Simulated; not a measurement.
# Br2Ru, a composed functional: a self-consistent calculation at fixed positions

Program: an electronic-structure code (development build), plane waves with its own PAW datasets. The cell is a known structure type with other elements put in, at an estimated volume. It was generated, and needn't be a real material.

## Input

Lengths are in Å, energies in eV and positions fractional. Keys for the starting density, mixing and convergence are left out.

```yaml
crystal:
  lattice:
    - [0.0, 3.25405033, 3.25405033]
    - [3.25405033, 0.0, 3.25405033]
    - [3.25405033, 3.25405033, 0.0]
  atoms:
    - { symbol: Br, position: [0.25, 0.25, 0.25] }
    - { symbol: Br, position: [0.75, 0.75, 0.75] }
    - { symbol: Ru, position: [0.0, 0.0, 0.0] }
kpoints:
  mp_grid: { grid: [3, 3, 3], shift: [0, 0, 0] }
magnetization:
  spin_polarized: false
scf:
  occupations: { method: gaussian, width: 0.05 }
hamiltonian:
  pseudopotentials: { kind: paw }
  xc: { preset: r2scan0, exx: 0.277 }
basis:
  ecutwfc: 500
```

## Result

The hybrid ran on the mesh above. Its free energy and density were then corrected to a 5×5×5 mesh, by adding the change that an r2SCAN run showed between the two meshes.

- Free energy: -11471.5226 eV per cell, -3823.8409 eV per atom (its zero depends on the PAW datasets)
- Valence electrons: 30
- k-points at the start of the run: 4
- Spin: not polarised

Electrons near each atom are the smooth valence density's integral over a sphere (radii in Å: Br 1.40, Ru 1.40). The spheres may overlap, only waves up to 11 Å⁻¹ are summed, and the values aren't ionic charges.

| Atom | Electrons |
|---|---|
| Br 1 | 6.08 |
| Br 2 | 6.08 |
| Ru 3 | 14.66 |

Long-wave Fourier components of the smooth valence density, as its integral over the cell times exp(-iG·r), in electrons:

| h k l | d, Å | Re | Im |
|---|---|---|---|
| 0 0 1 | 3.757 | 11.4 | 0.00 |
| 0 1 0 | 3.757 | 11.4 | 0.00 |
| 1 0 0 | 3.757 | 11.4 | 0.00 |
| 1 1 1 | 3.757 | 11.4 | 0.00 |
| 0 1 1 | 3.254 | 3.82 | 0.00 |
| 1 0 1 | 3.254 | 3.82 | 0.00 |
| 1 1 0 | 3.254 | 3.82 | 0.00 |
| 0 1 -1 | 2.301 | 10.0 | 0.00 |
| 1 0 -1 | 2.301 | 10.0 | 0.00 |
| 1 1 2 | 2.301 | 10.0 | 0.00 |
| 1 -1 0 | 2.301 | 10.0 | 0.00 |
| 1 2 1 | 2.301 | 10.0 | 0.00 |
| 2 1 1 | 2.301 | 10.0 | 0.00 |
| 0 1 2 | 1.962 | 5.61 | 0.00 |

This state isn't known to be the ground state.
